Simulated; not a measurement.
# Ba3P3Na3, HSE06: a self-consistent calculation at fixed positions

Program: an electronic-structure code (development build), plane waves with its own PAW datasets. The cell is strained, with displaced atoms. It was generated, and needn't be a real material.

## Input

Lengths are in Å, energies in eV and positions fractional. Keys for the starting density, mixing and convergence are left out.

```yaml
crystal:
  lattice:
    - [3.939118, 6.803052, 0.030476]
    - [-3.93167, 6.798752, 0.010736]
    - [0.011625, 0.014013, 4.616518]
  atoms:
    - { symbol: Ba, position: [0.586216, 0.434305, 0.450614] }
    - { symbol: Ba, position: [0.396304, 0.025595, 0.460685] }
    - { symbol: Ba, position: [0.997071, 0.605677, 0.537334] }
    - { symbol: P, position: [0.306667, 0.346765, 0.991236] }
    - { symbol: P, position: [0.658328, 0.659558, 0.995026] }
    - { symbol: Na, position: [0.229979, 0.801944, 0.943844] }
    - { symbol: Na, position: [0.777042, 0.974872, 0.98506] }
    - { symbol: Na, position: [0.014102, 0.211918, 0.033406] }
    - { symbol: P, position: [0.005419, 0.995333, 0.473486] }
kpoints:
  mp_grid: { grid: [2, 2, 2], shift: [0, 0, 0] }
magnetization:
  spin_polarized: false
scf:
  occupations: { method: fermi_dirac }
hamiltonian:
  pseudopotentials: { kind: paw }
  xc: hse06
basis:
  ecutwfc: 420
```

## Result

The hybrid ran on the mesh above. Its free energy and density were then corrected to a 3×3×4 mesh, by adding the change that a PBE run showed between the two meshes.

- Free energy: -24598.3415 eV per cell, -2733.1491 eV per atom (its zero depends on the PAW datasets)
- Valence electrons: 72
- k-points at the start of the run: 8
- Spin: not polarised

Electrons near each atom are the smooth valence density's integral over a sphere (radii in Å: Ba 1.40, P 1.39, Na 1.40). The spheres may overlap, only waves up to 11 Å⁻¹ are summed, and the values aren't ionic charges.

| Atom | Electrons |
|---|---|
| Ba 1 | 7.38 |
| Ba 2 | 7.39 |
| Ba 3 | 7.40 |
| P 4 | 4.40 |
| P 5 | 4.42 |
| Na 6 | 8.39 |
| Na 7 | 8.32 |
| Na 8 | 8.39 |
| P 9 | 4.45 |

Long-wave Fourier components of the smooth valence density, as the integral over the cell of the density times exp(-iG·r), in electrons:

| h k l | d, Å | Re | Im |
|---|---|---|---|
| 1 0 0 | 6.816 | 6.00 | -1.95 |
| 0 1 0 | 6.809 | 6.64 | 1.76 |
| 1 1 0 | 6.801 | 4.09 | -1.95 |
| 0 0 1 | 4.616 | 8.54 | -0.43 |
| 1 -1 0 | 3.935 | 2.62 | 0.14 |
| 2 1 0 | 3.930 | -4.31 | -1.39 |
| 1 2 0 | 3.927 | -3.48 | 3.26 |
| 1 0 1 | 3.835 | 8.46 | 1.69 |
| 1 1 1 | 3.830 | 2.32 | -1.17 |
| 0 1 -1 | 3.823 | 13.6 | 0.57 |
| 0 1 1 | 3.819 | 2.93 | 0.14 |
| 1 0 -1 | 3.809 | 4.97 | -1.77 |
| 1 1 -1 | 3.809 | 8.67 | -1.73 |
| 2 0 0 | 3.408 | 0.52 | -0.96 |

This state isn't known to be the ground state.
